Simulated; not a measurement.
# Cu4Sc4O8, PBE +U: a self-consistent calculation at fixed positions

Program: an electronic-structure code (development build), plane waves with its own PAW datasets. The cell matches entry 4000162 of the Crystallography Open Database, at 1.037 times its volume per atom.

## Input

Lengths are in Å, energies in eV and positions fractional. Keys for the starting density, mixing and convergence are left out.

```yaml
crystal:
  lattice:
    - [3.25776745, 0.0, 0.0]
    - [-3.25776745, 5.64261277, 0.0]
    - [0.0, 0.0, 11.54522336]
  atoms:
    - { symbol: Cu, position: [0.3333, 0.33335, 0.25] }
    - { symbol: Cu, position: [0.3333, 0.83335, 0.25] }
    - { symbol: Cu, position: [0.6666, 0.16665, 0.75] }
    - { symbol: Cu, position: [0.6666, 0.66665, 0.75] }
    - { symbol: Sc, position: [0.0, 0.0, 0.0] }
    - { symbol: Sc, position: [0.0, 0.5, 0.0] }
    - { symbol: Sc, position: [0.0, 0.0, 0.5] }
    - { symbol: Sc, position: [0.0, 0.5, 0.5] }
    - { symbol: O, position: [0.3333, 0.33335, 0.08953] }
    - { symbol: O, position: [0.3333, 0.83335, 0.08953] }
    - { symbol: O, position: [0.6666, 0.16665, 0.58953] }
    - { symbol: O, position: [0.6666, 0.66665, 0.58953] }
    - { symbol: O, position: [0.3333, 0.33335, 0.41047] }
    - { symbol: O, position: [0.3333, 0.83335, 0.41047] }
    - { symbol: O, position: [0.6667, 0.1667, 0.91047] }
    - { symbol: O, position: [0.6667, 0.6667, 0.91047] }
kpoints:
  mp_grid: { grid: [6, 3, 2], shift: [0.0, 0.5, 0.5] }
magnetization:
  spin_polarized: true
scf:
  occupations: { method: fermi_dirac, width: 0.0604 }
hamiltonian:
  pseudopotentials: { kind: paw }
  xc: pbe
  hubbard:
    projectors: all-electron-ortho-atomic
    sites: [{ species: Cu, l: d, u_eff: 6.57 }]
basis:
  ecutwfc: 420
```

## Result

- Free energy: -39598.2365 eV per cell, -2474.8898 eV per atom (its zero depends on the PAW datasets)
- Energy extrapolated to zero smearing: -39598.2365 eV per cell
- Valence electrons: 168
- k-points at the start of the run: 18
- Spin: collinear, with every site's spin moment under 0.01 μB

Electrons near each atom are the smooth valence density's integral over a sphere (radii in Å: Cu 1.40, Sc 1.40, O 0.95). The spheres may overlap, only waves up to 11 Å⁻¹ are summed, and the values aren't ionic charges.

| Atom | Electrons |
|---|---|
| Cu 1 | 18.94 |
| Cu 2 | 18.94 |
| Cu 3 | 18.94 |
| Cu 4 | 18.94 |
| Sc 5 | 9.87 |
| Sc 6 | 9.87 |
| Sc 7 | 9.87 |
| Sc 8 | 9.87 |
| O 9 | 5.74 |
| O 10 | 5.74 |
| O 11 | 5.74 |
| O 12 | 5.74 |
| O 13 | 5.74 |
| O 14 | 5.74 |
| O 15 | 5.74 |
| O 16 | 5.74 |

Long-wave Fourier components of the smooth valence density, as its integral over the cell times exp(-iG·r), in electrons:

| h k l | d, Å | Re | Im |
|---|---|---|---|
| 0 0 2 | 5.773 | -14.3 | 0.00 |
| 0 0 4 | 2.886 | 59.9 | 0.00 |
| 1 0 0 | 2.821 | -21.9 | -0.01 |
| 1 -2 0 | 2.821 | -21.9 | -0.01 |
| 0 2 0 | 2.821 | -21.9 | 0.00 |
| 1 0 1 | 2.741 | -64.0 | -0.02 |
| 1 0 -1 | 2.741 | 64.0 | 0.02 |
| 1 -2 1 | 2.741 | 64.0 | 0.02 |
| 1 -2 -1 | 2.741 | -64.0 | -0.02 |
| 0 2 1 | 2.741 | 64.0 | 0.00 |
| 0 2 -1 | 2.741 | -64.0 | 0.00 |
| 1 0 2 | 2.535 | 41.5 | 0.01 |
| 1 0 -2 | 2.535 | 41.5 | 0.00 |
| 1 -2 2 | 2.535 | 41.5 | 0.01 |

This state isn't known to be the ground state.
